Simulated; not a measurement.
# Rb3Cl6Sc, PBE: a self-consistent calculation at fixed positions

Program: an electronic-structure code (development build), plane waves with its own PAW datasets. The cell is disordered. It was generated, and needn't be a real material.

## Input

Lengths are in Å, energies in eV and positions fractional. Keys for the starting density, mixing and convergence are left out.

```yaml
crystal:
  lattice:
    - [7.539876, 1.924683, 0.602711]
    - [1.018193, 7.576044, 1.075357]
    - [1.423064, 0.344986, 6.158492]
  atoms:
    - { symbol: Rb, position: [0.166681, 0.803488, 0.967786] }
    - { symbol: Rb, position: [0.717573, 0.0189, 0.538627] }
    - { symbol: Rb, position: [0.621709, 0.56853, 0.254948] }
    - { symbol: Cl, position: [0.054412, 0.460697, 0.339182] }
    - { symbol: Cl, position: [0.473642, 0.065071, 0.066288] }
    - { symbol: Cl, position: [0.2703, 0.958169, 0.430358] }
    - { symbol: Cl, position: [0.512851, 0.409874, 0.795497] }
    - { symbol: Cl, position: [0.805026, 0.207811, 0.952653] }
    - { symbol: Cl, position: [0.143798, 0.682456, 0.507529] }
    - { symbol: Sc, position: [0.135296, 0.35321, 0.85956] }
kpoints:
  mp_grid: { grid: [3, 3, 3], shift: [0.5, 0.0, 0.0] }
magnetization:
  spin_polarized: false
scf:
  occupations: { method: fermi_dirac }
  lower_state_search: "off"
hamiltonian:
  pseudopotentials: { kind: paw }
  xc: pbe
basis:
  ecutwfc: 420
```

## Result

- Free energy: -18425.5128 eV per cell, -1842.5513 eV per atom (its zero depends on the PAW datasets)
- Energy extrapolated to zero smearing: -18425.4013 eV per cell
- Valence electrons: 80
- k-points at the start of the run: 14
- Spin: not polarised

Electrons near each atom are the smooth valence density's integral over a sphere (radii in Å: Rb 1.40, Cl 1.28, Sc 1.40). The spheres may overlap, only waves up to 11 Å⁻¹ are summed, and the values aren't ionic charges.

| Atom | Electrons |
|---|---|
| Rb 1 | 7.46 |
| Rb 2 | 7.44 |
| Rb 3 | 7.45 |
| Cl 4 | 6.16 |
| Cl 5 | 6.17 |
| Cl 6 | 6.18 |
| Cl 7 | 6.21 |
| Cl 8 | 6.18 |
| Cl 9 | 6.20 |
| Sc 10 | 9.08 |

Long-wave Fourier components of the smooth valence density, as its integral over the cell times exp(-iG·r), in electrons:

| h k l | d, Å | Re | Im |
|---|---|---|---|
| 0 1 0 | 7.091 | -3.11 | -4.42 |
| 1 0 0 | 6.996 | 1.71 | -9.06 |
| 1 1 0 | 6.117 | 3.19 | 4.81 |
| 0 0 1 | 5.986 | 3.84 | 0.75 |
| 1 0 1 | 5.230 | 0.63 | 1.56 |
| 1 1 1 | 5.173 | -8.68 | 1.73 |
| 0 1 1 | 4.861 | 7.34 | -11.3 |
| 0 1 -1 | 4.333 | -10.8 | -10.5 |
| 1 -1 0 | 4.307 | -14.2 | 0.94 |
| 1 0 -1 | 4.079 | -4.67 | -3.39 |
| 1 1 -1 | 3.730 | 11.3 | -7.41 |
| 1 2 0 | 3.707 | 1.77 | 12.8 |
| 2 1 1 | 3.694 | 15.7 | -4.15 |
| 2 1 0 | 3.666 | -6.51 | 9.00 |

This state isn't known to be the ground state.
